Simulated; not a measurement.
# S2Au2, r2SCAN: a self-consistent calculation at fixed positions

Program: an electronic-structure code (development build), plane waves with its own PAW datasets. The cell is a known structure type with other elements put in, at an estimated volume. It was generated, and needn't be a real material.

## Input

Lengths are in Å, energies in eV and positions fractional. Keys for the starting density, mixing and convergence are left out.

```yaml
crystal:
  lattice:
    - [1.972723, 3.416852, 0.0]
    - [-1.972723, 3.416852, 0.0]
    - [0.0, 0.0, 5.161639]
  atoms:
    - { symbol: S, position: [0.3333, 0.3334, 0.25] }
    - { symbol: S, position: [0.6666, 0.6667, 0.75] }
    - { symbol: Au, position: [0.0, 0.0, 0.0] }
    - { symbol: Au, position: [0.0, 0.0, 0.5] }
kpoints:
  mp_grid: { grid: [5, 5, 4], shift: [0.0, 0.0, 0.0] }
magnetization:
  spin_polarized: false
scf:
  occupations: { method: fermi_dirac, width: 0.0445 }
  lower_state_search: "off"
hamiltonian:
  pseudopotentials: { kind: paw }
  xc: r2scan
basis:
  ecutwfc: 500
```

## Result

- Free energy: -28137.0159 eV per cell, -7034.2540 eV per atom (its zero depends on the PAW datasets)
- Energy extrapolated to zero smearing: -28137.0117 eV per cell
- Valence electrons: 50
- k-points at the start of the run: 27
- Spin: not polarised

Electrons near each atom are the smooth valence density's integral over a sphere (radii in Å: S 1.32, Au 1.40). The spheres may overlap, only waves up to 11 Å⁻¹ are summed, and the values aren't ionic charges.

| Atom | Electrons |
|---|---|
| S 1 | 5.31 |
| S 2 | 5.31 |
| Au 3 | 18.02 |
| Au 4 | 18.02 |

Long-wave Fourier components of the smooth valence density, as its integral over the cell times exp(-iG·r), in electrons:

| h k l | d, Å | Re | Im |
|---|---|---|---|
| 1 0 0 | 3.417 | 22.8 | 0.00 |
| 0 1 0 | 3.417 | 22.8 | 0.00 |
| 1 1 0 | 3.417 | 22.8 | 0.00 |
| 1 0 1 | 2.849 | -4.05 | 0.00 |
| 1 0 -1 | 2.849 | 4.05 | 0.00 |
| 0 1 1 | 2.849 | -4.05 | 0.00 |
| 0 1 -1 | 2.849 | 4.05 | 0.00 |
| 1 1 1 | 2.849 | 4.05 | 0.00 |
| 1 1 -1 | 2.849 | -4.05 | 0.00 |
| 0 0 2 | 2.581 | 16.5 | 0.00 |
| 0 1 2 | 2.059 | 15.7 | 0.00 |
| 0 1 -2 | 2.059 | 15.7 | 0.00 |
| 1 0 2 | 2.059 | 15.7 | 0.00 |
| 1 0 -2 | 2.059 | 15.7 | 0.00 |

This state isn't known to be the ground state.
